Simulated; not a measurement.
# Ho2Ag2Sn2, PBE: a self-consistent calculation at fixed positions

Program: an electronic-structure code (development build), plane waves with its own PAW datasets. The cell matches entry 7209338 of the Crystallography Open Database, at 1.046 times its volume per atom.

## Input

Lengths are in Å, energies in eV and positions fractional. Keys for the starting density, mixing and convergence are left out.

```yaml
crystal:
  lattice:
    - [2.370939, 4.106587, 0.0]
    - [-2.370939, 4.106587, 0.0]
    - [0.0, 0.0, 7.42644]
  atoms:
    - { symbol: Ho, position: [0.0, 0.0, 0.0] }
    - { symbol: Ho, position: [0.0, 0.0, 0.5] }
    - { symbol: Ag, position: [0.3333, 0.3334, 0.6907] }
    - { symbol: Ag, position: [0.6666, 0.6667, 0.1907] }
    - { symbol: Sn, position: [0.3333, 0.3334, 0.2802] }
    - { symbol: Sn, position: [0.6666, 0.6667, 0.7802] }
kpoints:
  mp_grid: { grid: [5, 5, 3], shift: [0.0, 0.0, 0.0] }
magnetization:
  spin_polarized: false
scf:
  occupations: { method: fermi_dirac }
  lower_state_search: "off"
hamiltonian:
  pseudopotentials: { kind: paw }
  xc: pbe
basis:
  ecutwfc: 420
```

## Result

- Free energy: -49866.8167 eV per cell, -8311.1361 eV per atom (its zero depends on the PAW datasets)
- Energy extrapolated to zero smearing: -49866.0982 eV per cell
- Valence electrons: 108
- k-points at the start of the run: 24
- Spin: not polarised

Electrons near each atom are the smooth valence density's integral over a sphere (radii in Å: Ho 1.40, Ag 1.40, Sn 1.40). The spheres may overlap, only waves up to 11 Å⁻¹ are summed, and the values aren't ionic charges.

| Atom | Electrons |
|---|---|
| Ho 1 | 18.93 |
| Ho 2 | 18.93 |
| Ag 3 | 18.16 |
| Ag 4 | 18.16 |
| Sn 5 | 12.36 |
| Sn 6 | 12.36 |

Long-wave Fourier components of the smooth valence density, as its integral over the cell times exp(-iG·r), in electrons:

| h k l | d, Å | Re | Im |
|---|---|---|---|
| 1 1 0 | 4.107 | 6.93 | 0.00 |
| 0 1 0 | 4.107 | 6.91 | 0.01 |
| 1 0 0 | 4.107 | 6.91 | -0.01 |
| 0 0 2 | 3.713 | -8.23 | -12.4 |
| 1 1 1 | 3.594 | -6.84 | -12.0 |
| 1 1 -1 | 3.594 | 6.84 | -12.0 |
| 0 1 1 | 3.594 | 6.84 | 12.0 |
| 0 1 -1 | 3.594 | -6.83 | 12.0 |
| 1 0 1 | 3.594 | 6.83 | 12.0 |
| 1 0 -1 | 3.594 | -6.84 | 12.0 |
| 1 1 2 | 2.754 | 41.2 | 5.18 |
| 1 1 -2 | 2.754 | 41.2 | -5.18 |
| 0 1 2 | 2.754 | 41.2 | 5.18 |
| 0 1 -2 | 2.754 | 41.2 | -5.19 |

This state isn't known to be the ground state.
